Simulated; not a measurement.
# TeZn, PBE with spin-orbit coupling: a self-consistent calculation at fixed positions

Program: an electronic-structure code (development build), plane waves with its own PAW datasets. The cell is a known structure type with other elements put in, at an estimated volume. It was generated, and needn't be a real material.

## Input

Lengths are in Å, energies in eV and positions fractional. Keys for the starting density, mixing and convergence are left out.

```yaml
crystal:
  lattice:
    - [0.0, 3.002623, 3.002623]
    - [3.002623, 0.0, 3.002623]
    - [3.002623, 3.002623, 0.0]
  atoms:
    - { symbol: Te, position: [0.25, 0.25, 0.25] }
    - { symbol: Zn, position: [0.0, 0.0, 0.0] }
kpoints:
  mp_grid: { grid: [5, 5, 5], shift: [0.0, 0.0, 0.0] }
magnetization:
  noncollinear: true
  spin_orbit: true
scf:
  occupations: { method: cold, width: 0.1935 }
hamiltonian:
  pseudopotentials: { kind: paw_fr }
  xc: pbe
basis:
  ecutwfc: 420
```

## Result

- Free energy: -10302.6071 eV per cell, -5151.3035 eV per atom (its zero depends on the PAW datasets)
- Energy extrapolated to zero smearing: -10302.6071 eV per cell
- Valence electrons: 28
- k-points at the start of the run: 10
- Spin: spinor wavefunctions, with every site's spin moment under 0.01 μB

Electrons near each atom are the smooth valence density's integral over a sphere (radii in Å: Te 1.40, Zn 1.40). The spheres may overlap, only waves up to 11 Å⁻¹ are summed, and the values aren't ionic charges.

| Atom | Electrons |
|---|---|
| Te 1 | 14.30 |
| Zn 2 | 11.38 |

Long-wave Fourier components of the smooth valence density, as its integral over the cell times exp(-iG·r), in electrons:

| h k l | d, Å | Re | Im |
|---|---|---|---|
| 0 0 1 | 3.467 | 9.05 | -10.6 |
| 0 1 0 | 3.467 | 9.05 | -10.6 |
| 1 0 0 | 3.467 | 9.05 | -10.6 |
| 1 1 1 | 3.467 | 9.05 | 10.6 |
| 0 1 1 | 3.003 | -1.00 | 0.00 |
| 1 0 1 | 3.003 | -1.00 | 0.00 |
| 1 1 0 | 3.003 | -1.00 | 0.00 |
| 0 1 -1 | 2.123 | 13.1 | 0.00 |
| 1 0 -1 | 2.123 | 13.1 | 0.00 |
| 1 1 2 | 2.123 | 13.1 | 0.00 |
| 1 2 1 | 2.123 | 13.1 | 0.00 |
| 1 -1 0 | 2.123 | 13.1 | 0.00 |
| 2 1 1 | 2.123 | 13.1 | 0.00 |
| 0 1 2 | 1.811 | 5.81 | 5.15 |

This state isn't known to be the ground state.
